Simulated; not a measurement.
# Te2V6O12, PBE +U: a self-consistent calculation at fixed positions

Program: an electronic-structure code (development build), plane waves with its own PAW datasets. The cell is a known structure type with other elements put in, at an estimated volume. It was generated, and needn't be a real material.

## Input

Lengths are in Å, energies in eV and positions fractional. Keys for the starting density, mixing and convergence are left out.

```yaml
crystal:
  lattice:
    - [2.60270701, 4.50802307, 0.0]
    - [7.80812102, -4.50802307, 0.0]
    - [-2.60270701, 1.50267469, 4.67701727]
  atoms:
    - { symbol: Te, position: [0.0, 0.148, 0.444] }
    - { symbol: Te, position: [0.5, 0.648, 0.444] }
    - { symbol: V, position: [0.0, 0.648, 0.944], spin: 2.0 }
    - { symbol: V, position: [0.5, 0.148, 0.944], spin: 2.0 }
    - { symbol: V, position: [0.0, 0.352, 0.056], spin: 2.0 }
    - { symbol: V, position: [0.5, 0.852, 0.056], spin: 2.0 }
    - { symbol: O, position: [0.347, 0.097, 0.25] }
    - { symbol: O, position: [0.847, 0.597, 0.25] }
    - { symbol: O, position: [0.347, 0.403, 0.25] }
    - { symbol: O, position: [0.847, 0.903, 0.25] }
    - { symbol: O, position: [0.306, 0.75, 0.25] }
    - { symbol: O, position: [0.806, 0.25, 0.25] }
    - { symbol: V, position: [0.0, 0.852, 0.556], spin: 2.0 }
    - { symbol: V, position: [0.5, 0.352, 0.556], spin: 2.0 }
    - { symbol: O, position: [0.153, 0.403, 0.75] }
    - { symbol: O, position: [0.653, 0.903, 0.75] }
    - { symbol: O, position: [0.153, 0.097, 0.75] }
    - { symbol: O, position: [0.653, 0.597, 0.75] }
    - { symbol: O, position: [0.194, 0.75, 0.75] }
    - { symbol: O, position: [0.694, 0.25, 0.75] }
kpoints:
  mp_grid: { grid: [4, 3, 4], shift: [0.5, 0.5, 0.0] }
magnetization:
  spin_polarized: true
scf:
  occupations: { method: fermi_dirac }
hamiltonian:
  pseudopotentials: { kind: paw }
  xc: pbe
  hubbard:
    projectors: all-electron-ortho-atomic
    sites: [{ species: V, l: d, u: 5.09, j: 0.48 }]
basis:
  ecutwfc: 420
```

## Result

- Free energy: -38231.5769 eV per cell, -1911.5788 eV per atom (its zero depends on the PAW datasets)
- Energy extrapolated to zero smearing: -38231.5612 eV per cell
- Valence electrons: 182
- k-points at the start of the run: 24
- Spin: collinear
- Total spin moment of the cell: about 14.1 μB

Electrons near each atom are the smooth valence density's integral over a sphere (radii in Å: Te 1.40, V 1.40, O 0.95). The spheres may overlap, only waves up to 11 Å⁻¹ are summed, and the values aren't ionic charges. The spin moments are the program's own, from other spheres that don't overlap.

| Atom | Electrons | Spin moment, μB |
|---|---|---|
| Te 1 | 14.49 | -0.05 |
| Te 2 | 14.49 | -0.05 |
| V 3 | 12.34 | 1.57 |
| V 4 | 12.34 | 1.57 |
| V 5 | 12.61 | 2.06 |
| V 6 | 12.61 | 2.06 |
| O 7 | 5.78 | -0.08 |
| O 8 | 5.78 | -0.08 |
| O 9 | 5.78 | -0.08 |
| O 10 | 5.78 | -0.08 |
| O 11 | 5.78 | -0.08 |
| O 12 | 5.78 | -0.08 |
| V 13 | 12.61 | 2.04 |
| V 14 | 12.61 | 2.04 |
| O 15 | 5.77 | -0.07 |
| O 16 | 5.77 | -0.07 |
| O 17 | 5.77 | -0.07 |
| O 18 | 5.77 | -0.07 |
| O 19 | 5.77 | -0.07 |
| O 20 | 5.77 | -0.07 |

Long-wave Fourier components of the smooth valence density, as its integral over the cell times exp(-iG·r), in electrons:

| h k l | d, Å | Re | Im |
|---|---|---|---|
| 0 0 1 | 4.677 | -3.39 | -1.17 |
| 1 -1 0 | 4.292 | 2.01 | 2.71 |
| 1 1 0 | 4.292 | 2.00 | -2.71 |
| 0 2 -1 | 4.292 | 2.00 | 2.71 |
| 1 -1 1 | 3.792 | -28.8 | -2.08 |
| 1 1 -1 | 3.792 | -28.8 | 2.08 |
| 0 2 0 | 3.792 | -28.8 | -2.08 |
| 1 -1 -1 | 2.768 | -48.5 | -0.61 |
| 0 2 -2 | 2.768 | -48.5 | -0.61 |
| 1 1 1 | 2.768 | -48.5 | 0.61 |
| 2 0 0 | 2.603 | 37.5 | 0.01 |
| 1 -3 1 | 2.603 | 37.5 | -0.01 |
| 1 3 -1 | 2.603 | 37.5 | -0.01 |
| 1 -1 2 | 2.382 | -0.09 | 1.11 |

This state isn't known to be the ground state.
